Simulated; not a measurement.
# Y2O4Cu2, r2SCAN with spin-orbit coupling: a self-consistent calculation at fixed positions

Program: an electronic-structure code (development build), plane waves with its own PAW datasets. The cell matches entry 1531596 of the Crystallography Open Database, at 1.006 times its volume per atom.

## Input

Lengths are in Å, energies in eV and positions fractional. Keys for the starting density, mixing and convergence are left out.

```yaml
crystal:
  lattice:
    - [1.772893, 3.070737, 0.0]
    - [-1.772893, 3.070737, 0.0]
    - [0.0, 0.0, 11.425836]
  atoms:
    - { symbol: "Y", position: [0.0, 0.0, 0.0] }
    - { symbol: "Y", position: [0.0, 0.0, 0.5] }
    - { symbol: O, position: [0.3333, 0.3334, 0.0905] }
    - { symbol: O, position: [0.6666, 0.6667, 0.5905] }
    - { symbol: O, position: [0.3333, 0.3334, 0.4095] }
    - { symbol: O, position: [0.6667, 0.6667, 0.9095] }
    - { symbol: Cu, position: [0.3333, 0.3334, 0.25], spin: 1, spin_axis: [0.0, 0.0, 1.0] }
    - { symbol: Cu, position: [0.6666, 0.6667, 0.75], spin: 1, spin_axis: [0.0, 0.0, 1.0] }
kpoints:
  mp_grid: { grid: [6, 6, 2], shift: [0.0, 0.0, 0.0] }
magnetization:
  noncollinear: true
  spin_orbit: true
scf:
  occupations: { method: gaussian, width: 0.0125 }
hamiltonian:
  pseudopotentials: { kind: paw_fr }
  xc: r2scan
basis:
  ecutwfc: 500
```

## Result

- Free energy: -23253.7665 eV per cell, -2906.7208 eV per atom (its zero depends on the PAW datasets)
- Energy extrapolated to zero smearing: -23253.7665 eV per cell
- Valence electrons: 84
- k-points at the start of the run: 72
- Spin: spinor wavefunctions, with every site's spin moment under 0.01 μB

Electrons near each atom are the smooth valence density's integral over a sphere (radii in Å: Y 1.40, O 0.95, Cu 1.40). The spheres may overlap, only waves up to 11 Å⁻¹ are summed, and the values aren't ionic charges.

| Atom | Electrons |
|---|---|
| Y 1 | 8.97 |
| Y 2 | 8.97 |
| O 3 | 5.77 |
| O 4 | 5.77 |
| O 5 | 5.77 |
| O 6 | 5.77 |
| Cu 7 | 19.04 |
| Cu 8 | 19.04 |

Long-wave Fourier components of the smooth valence density, as its integral over the cell times exp(-iG·r), in electrons:

| h k l | d, Å | Re | Im |
|---|---|---|---|
| 0 0 2 | 5.713 | -8.39 | 0.00 |
| 1 0 0 | 3.071 | -13.2 | -0.01 |
| 0 1 0 | 3.071 | -13.2 | 0.01 |
| 1 1 0 | 3.071 | -13.2 | 0.00 |
| 1 0 1 | 2.966 | -33.5 | -0.01 |
| 1 0 -1 | 2.966 | 33.5 | 0.01 |
| 0 1 1 | 2.966 | -33.5 | 0.01 |
| 0 1 -1 | 2.966 | 33.5 | -0.01 |
| 1 1 1 | 2.966 | 33.5 | 0.00 |
| 1 1 -1 | 2.966 | -33.5 | 0.00 |
| 0 0 4 | 2.857 | 27.3 | 0.00 |
| 1 0 2 | 2.705 | 19.6 | 0.01 |
| 1 0 -2 | 2.705 | 19.6 | 0.00 |
| 0 1 2 | 2.705 | 19.6 | 0.00 |

This state isn't known to be the ground state.
